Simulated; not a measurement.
# ThAu2In, r2SCAN: a self-consistent calculation at fixed positions

Program: an electronic-structure code (development build), plane waves with its own PAW datasets. The cell is disordered. It was generated, and needn't be a real material.

## Input

Lengths are in Å, energies in eV and positions fractional. Keys for the starting density, mixing and convergence are left out.

```yaml
crystal:
  lattice:
    - [4.756778, 0.509192, -0.377512]
    - [-0.35338, 4.41404, 0.297973]
    - [-0.463715, -0.148896, 4.353425]
  atoms:
    - { symbol: Th, position: [0.339652, 0.723771, 0.453319] }
    - { symbol: Au, position: [0.421127, 0.20249, 0.933191] }
    - { symbol: Au, position: [0.826214, 0.140822, 0.423204] }
    - { symbol: In, position: [0.915109, 0.460432, 0.927733] }
kpoints:
  mp_grid: { grid: [4, 4, 4], shift: [0.5, 0.0, 0.5] }
magnetization:
  spin_polarized: false
scf:
  occupations: { method: fermi_dirac, width: 0.0202 }
  lower_state_search: "off"
hamiltonian:
  pseudopotentials: { kind: paw }
  xc: r2scan
basis:
  ecutwfc: 500
```

## Result

- Free energy: -45184.3865 eV per cell, -11296.0966 eV per atom (its zero depends on the PAW datasets)
- Energy extrapolated to zero smearing: -45184.3839 eV per cell
- Valence electrons: 63
- k-points at the start of the run: 32
- Spin: not polarised

Electrons near each atom are the smooth valence density's integral over a sphere (radii in Å: Th 1.40, Au 1.40, In 1.40). The spheres may overlap, only waves up to 11 Å⁻¹ are summed, and the values aren't ionic charges.

| Atom | Electrons |
|---|---|
| Th 1 | 8.50 |
| Au 2 | 18.11 |
| Au 3 | 18.07 |
| In 4 | 11.76 |

Long-wave Fourier components of the smooth valence density, as its integral over the cell times exp(-iG·r), in electrons:

| h k l | d, Å | Re | Im |
|---|---|---|---|
| 1 0 0 | 4.712 | -1.53 | 5.45 |
| 0 1 0 | 4.432 | 3.35 | -21.8 |
| 0 0 1 | 4.299 | 2.88 | 1.57 |
| 1 0 -1 | 3.522 | -11.8 | -4.64 |
| 1 1 0 | 3.277 | 1.58 | 4.03 |
| 1 -1 0 | 3.182 | -13.2 | -0.21 |
| 0 1 1 | 3.160 | -7.45 | -13.2 |
| 0 1 -1 | 3.017 | -11.7 | -2.31 |
| 1 0 1 | 2.915 | -1.90 | -11.0 |
| 1 -1 -1 | 2.779 | -8.57 | -23.0 |
| 1 1 -1 | 2.737 | -23.1 | 12.6 |
| 1 1 1 | 2.493 | -21.0 | -8.37 |
| 1 -1 1 | 2.382 | 9.91 | -18.0 |
| 2 0 0 | 2.356 | 1.65 | 21.9 |

This state isn't known to be the ground state.
